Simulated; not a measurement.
# Se4B6Bi4, r2SCAN: a self-consistent calculation at fixed positions

Program: an electronic-structure code (development build), plane waves with its own PAW datasets. The cell is a known structure type with other elements put in, at an estimated volume. It was generated, and needn't be a real material.

## Input

Lengths are in Å, energies in eV and positions fractional. Keys for the starting density, mixing and convergence are left out.

```yaml
crystal:
  lattice:
    - [5.424984, 3.957571, 0.0]
    - [5.424984, -3.957571, 0.0]
    - [-0.060949, -3.957571, -5.704131]
  atoms:
    - { symbol: Se, position: [0.4998, 0.7435, 0.1901] }
    - { symbol: Se, position: [0.0664, 0.6903, 0.8099] }
    - { symbol: Se, position: [0.5002, 0.2565, 0.8099] }
    - { symbol: Se, position: [0.9336, 0.3097, 0.1901] }
    - { symbol: B, position: [0.0, 0.0, 0.5] }
    - { symbol: B, position: [0.5, 0.5, 0.5] }
    - { symbol: Bi, position: [0.5157, 0.2177, 0.298] }
    - { symbol: Bi, position: [0.4843, 0.7823, 0.702] }
    - { symbol: B, position: [0.2276, 0.018, 0.2096] }
    - { symbol: B, position: [0.7724, 0.982, 0.7904] }
    - { symbol: Bi, position: [0.994, 0.2509, 0.7431] }
    - { symbol: Bi, position: [0.006, 0.7491, 0.2569] }
    - { symbol: B, position: [0.7737, 0.7263, 0.5] }
    - { symbol: B, position: [0.2263, 0.2737, 0.5] }
kpoints:
  mp_grid: { grid: [3, 3, 3], shift: [0.5, 0.5, 0.5] }
magnetization:
  spin_polarized: false
scf:
  occupations: { method: fermi_dirac }
  lower_state_search: "off"
hamiltonian:
  pseudopotentials: { kind: paw }
  xc: r2scan
basis:
  ecutwfc: 500
```

## Result

- Free energy: -72479.0688 eV per cell, -5177.0763 eV per atom (its zero depends on the PAW datasets)
- Energy extrapolated to zero smearing: -72478.8940 eV per cell
- Valence electrons: 142
- k-points at the start of the run: 10
- Spin: not polarised

Electrons near each atom are the smooth valence density's integral over a sphere (radii in Å: Se 1.40, B 1.15, Bi 1.40). The spheres may overlap, only waves up to 11 Å⁻¹ are summed, and the values aren't ionic charges.

| Atom | Electrons |
|---|---|
| Se 1 | 15.10 |
| Se 2 | 15.10 |
| Se 3 | 15.10 |
| Se 4 | 15.10 |
| B 5 | 2.47 |
| B 6 | 2.47 |
| Bi 7 | 12.79 |
| Bi 8 | 12.79 |
| B 9 | 2.49 |
| B 10 | 2.49 |
| Bi 11 | 12.81 |
| Bi 12 | 12.81 |
| B 13 | 2.48 |
| B 14 | 2.48 |

Long-wave Fourier components of the smooth valence density, as its integral over the cell times exp(-iG·r), in electrons:

| h k l | d, Å | Re | Im |
|---|---|---|---|
| 0 0 1 | 5.704 | 4.15 | 0.00 |
| 0 1 0 | 5.593 | -2.68 | 0.00 |
| 1 0 -1 | 5.593 | -2.68 | 0.00 |
| 0 1 1 | 5.563 | -0.95 | 0.00 |
| 1 0 0 | 5.563 | -0.95 | 0.00 |
| 1 1 0 | 5.425 | 0.72 | 0.00 |
| 1 -1 -1 | 3.958 | -9.18 | 0.00 |
| 1 1 -1 | 3.952 | 12.6 | 0.00 |
| 1 1 1 | 3.910 | -9.80 | 0.00 |
| 0 1 -1 | 3.277 | -5.57 | 0.00 |
| 1 0 -2 | 3.277 | -5.57 | 0.00 |
| 0 1 2 | 3.259 | 9.92 | 0.00 |
| 1 0 1 | 3.259 | 9.92 | 0.00 |
| 1 -1 0 | 3.252 | -14.6 | 0.00 |

This state isn't known to be the ground state.
